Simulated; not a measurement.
# OsF6K, r2SCAN: a self-consistent calculation at fixed positions

Program: an electronic-structure code (development build), plane waves with its own PAW datasets. The cell is a slab in vacuum. It was generated, and needn't be a real material.

## Input

Lengths are in Å, energies in eV and positions fractional. Keys for the starting density, mixing and convergence are left out.

```yaml
crystal:
  lattice:
    - [5.024706, 0.0, 0.0]
    - [-0.677835, 5.017203, 0.0]
    - [0.0, 0.0, 21.37340063]
  atoms:
    - { symbol: Os, position: [0.875968, 0.863886, 0.58171267] }
    - { symbol: F, position: [0.705728, 0.999392, 0.50786968] }
    - { symbol: F, position: [0.62231, 0.638021, 0.60230943] }
    - { symbol: F, position: [0.026193, 0.62447, 0.53284022] }
    - { symbol: F, position: [0.189885, 0.878122, 0.41314984] }
    - { symbol: F, position: [0.180764, 0.084187, 0.55204074] }
    - { symbol: F, position: [0.877615, 0.281251, 0.39769058] }
    - { symbol: K, position: [0.463482, 0.451058, 0.46996572] }
kpoints:
  mp_grid: { grid: [4, 4, 1], shift: [0.5, 0.0, 0.0] }
magnetization:
  spin_polarized: false
scf:
  occupations: { method: fermi_dirac }
  lower_state_search: "off"
hamiltonian:
  pseudopotentials: { kind: paw }
  xc: r2scan
efield:
  axis: 3
  dipole_correction: true
basis:
  ecutwfc: 500
```

## Result

- Free energy: -17788.4253 eV per cell, -2223.5532 eV per atom (its zero depends on the PAW datasets)
- Energy extrapolated to zero smearing: -17788.1629 eV per cell
- Valence electrons: 67
- k-points at the start of the run: 8
- Spin: not polarised

Electrons near each atom are the smooth valence density's integral over a sphere (radii in Å: Os 1.40, F 0.96, K 1.40). The spheres may overlap, only waves up to 11 Å⁻¹ are summed, and the values aren't ionic charges.

| Atom | Electrons |
|---|---|
| Os 1 | 15.98 |
| F 2 | 6.64 |
| F 3 | 6.95 |
| F 4 | 6.74 |
| F 5 | 6.43 |
| F 6 | 6.75 |
| F 7 | 6.43 |
| K 8 | 7.78 |

Long-wave Fourier components of the smooth valence density, as its integral over the cell times exp(-iG·r), in electrons:

| h k l | d, Å | Re | Im |
|---|---|---|---|
| 0 0 1 | 21.373 | -59.9 | 6.25 |
| 0 0 2 | 10.687 | 41.3 | -11.0 |
| 0 0 3 | 7.125 | -17.7 | 13.5 |
| 0 0 4 | 5.343 | -2.92 | -13.5 |
| 0 1 0 | 5.017 | 8.40 | 11.6 |
| 1 0 0 | 4.979 | 11.9 | 9.23 |
| 0 1 1 | 4.884 | -16.8 | -7.84 |
| 0 1 -1 | 4.884 | 1.60 | -12.3 |
| 1 0 1 | 4.850 | -15.9 | -6.67 |
| 1 0 -1 | 4.850 | -4.44 | -8.33 |
| 0 1 2 | 4.542 | 20.2 | 1.59 |
| 0 1 -2 | 4.542 | -9.55 | 10.3 |
| 1 0 2 | 4.513 | 15.0 | 0.43 |
| 1 0 -2 | 4.513 | -3.88 | 5.89 |

This state isn't known to be the ground state.
